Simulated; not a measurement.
# Co3Cr2Ga2, r2SCAN: a self-consistent calculation at fixed positions

Program: an electronic-structure code (development build), plane waves with its own PAW datasets. The cell is a crystal's, with a point defect. It was generated, and needn't be a real material.

## Input

Lengths are in Å, energies in eV and positions fractional. Keys for the starting density, mixing and convergence are left out.

```yaml
crystal:
  lattice:
    - [-5.911709, 2.868346, 2.929748]
    - [2.891751, -0.010541, 2.812082]
    - [2.943969, 2.907333, -0.062759]
  atoms:
    - { symbol: Co, position: [0.611067, 0.872332, 0.842224] }
    - { symbol: Co, position: [0.380686, 0.148226, 0.1265] }
    - { symbol: Co, position: [0.871668, 0.624785, 0.618449] }
    - { symbol: Cr, position: [0.002297, 0.998441, 0.026297] }
    - { symbol: Cr, position: [0.508935, 0.491002, 0.481935] }
    - { symbol: Ga, position: [0.247586, 0.777796, 0.754651] }
    - { symbol: Ga, position: [0.750357, 0.24091, 0.258097] }
kpoints:
  mp_grid: { grid: [3, 5, 5], shift: [0.5, 0.0, 0.0] }
magnetization:
  spin_polarized: false
scf:
  occupations: { method: fermi_dirac }
  lower_state_search: "off"
hamiltonian:
  pseudopotentials: { kind: paw }
  xc: r2scan
basis:
  ecutwfc: 500
```

## Result

- Free energy: -29737.9625 eV per cell, -4248.2804 eV per atom (its zero depends on the PAW datasets)
- Energy extrapolated to zero smearing: -29737.7793 eV per cell
- Valence electrons: 105
- k-points at the start of the run: 38
- Spin: not polarised

Electrons near each atom are the smooth valence density's integral over a sphere (radii in Å: Co 1.39, Cr 1.40, Ga 1.40). The spheres may overlap, only waves up to 11 Å⁻¹ are summed, and the values aren't ionic charges.

| Atom | Electrons |
|---|---|
| Co 1 | 16.95 |
| Co 2 | 16.95 |
| Co 3 | 16.92 |
| Cr 4 | 13.17 |
| Cr 5 | 13.51 |
| Ga 6 | 12.22 |
| Ga 7 | 12.40 |

Long-wave Fourier components of the smooth valence density, as its integral over the cell times exp(-iG·r), in electrons:

| h k l | d, Å | Re | Im |
|---|---|---|---|
| 1 0 0 | 6.722 | -12.6 | 11.4 |
| 0 0 1 | 3.523 | 6.64 | 8.03 |
| 1 -1 -1 | 3.498 | 10.0 | 13.1 |
| 0 1 0 | 3.439 | 10.1 | 7.77 |
| 1 0 -1 | 3.400 | 1.48 | -14.6 |
| 2 0 0 | 3.361 | 3.40 | 11.8 |
| 1 -1 0 | 3.319 | 1.63 | -15.8 |
| 0 1 1 | 3.302 | -3.76 | -11.3 |
| 2 -1 -1 | 2.936 | -1.78 | 0.11 |
| 1 0 1 | 2.900 | -0.77 | -5.53 |
| 1 1 0 | 2.856 | -1.08 | -0.27 |
| 2 0 -1 | 2.704 | -8.15 | -4.50 |
| 2 -1 0 | 2.661 | -9.33 | -8.87 |
| 1 1 1 | 2.618 | -1.54 | -11.0 |

This state isn't known to be the ground state.
